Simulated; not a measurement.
# AlPO4, PBE: a self-consistent calculation at fixed positions

Program: an electronic-structure code (development build), plane waves with its own PAW datasets. The cell matches entry 1544552 of the Crystallography Open Database, at 0.972 times its volume per atom.

## Input

Lengths are in Å, energies in eV and positions fractional. Keys for the starting density, mixing and convergence are left out.

```yaml
crystal:
  lattice:
    - [3.802356, 0.0, 0.0]
    - [0.0, 2.482726, 0.0]
    - [0.18139, 0.0, 3.994406]
  atoms:
    - { symbol: Al, position: [0.0, 0.0, 0.0] }
    - { symbol: P, position: [0.5, 0.5, 0.5] }
    - { symbol: O, position: [0.69, 0.0, 0.33] }
    - { symbol: O, position: [0.31, 0.0, 0.67] }
    - { symbol: O, position: [0.774, 0.5, 0.814] }
    - { symbol: O, position: [0.226, 0.5, 0.186] }
kpoints:
  mp_grid: { grid: [5, 7, 5], shift: [0.5, 0.0, 0.0] }
magnetization:
  spin_polarized: false
scf:
  occupations: { method: fermi_dirac, width: 0.0914 }
  lower_state_search: "off"
hamiltonian:
  pseudopotentials: { kind: paw }
  xc: pbe
basis:
  ecutwfc: 420
```

## Result

- Free energy: -3562.2083 eV per cell, -593.7014 eV per atom (its zero depends on the PAW datasets)
- Energy extrapolated to zero smearing: -3562.2083 eV per cell
- Valence electrons: 32
- k-points at the start of the run: 52
- Spin: not polarised

Electrons near each atom are the smooth valence density's integral over a sphere (radii in Å: Al 1.40, P 1.39, O 0.95). The spheres may overlap, only waves up to 11 Å⁻¹ are summed, and the values aren't ionic charges.

| Atom | Electrons |
|---|---|
| Al 1 | 7.17 |
| P 2 | 11.23 |
| O 3 | 6.34 |
| O 4 | 6.34 |
| O 5 | 6.18 |
| O 6 | 6.18 |

Long-wave Fourier components of the smooth valence density, as its integral over the cell times exp(-iG·r), in electrons:

| h k l | d, Å | Re | Im |
|---|---|---|---|
| 0 0 1 | 3.994 | -2.19 | 0.00 |
| 1 0 0 | 3.798 | -3.44 | 0.00 |
| 1 0 1 | 2.817 | 2.78 | 0.00 |
| 1 0 -1 | 2.692 | 4.42 | 0.00 |
| 0 1 0 | 2.483 | -0.69 | 0.00 |
| 0 1 1 | 2.109 | -5.41 | 0.00 |
| 0 1 -1 | 2.109 | -5.41 | 0.00 |
| 1 1 0 | 2.078 | -3.00 | 0.00 |
| 1 -1 0 | 2.078 | -3.00 | 0.00 |
| 0 0 2 | 1.997 | -7.33 | 0.00 |
| 2 0 0 | 1.899 | -9.60 | 0.00 |
| 1 1 1 | 1.863 | 10.3 | 0.00 |
| 1 -1 1 | 1.863 | 10.3 | 0.00 |
| 1 1 -1 | 1.825 | -9.19 | 0.00 |

This state isn't known to be the ground state.
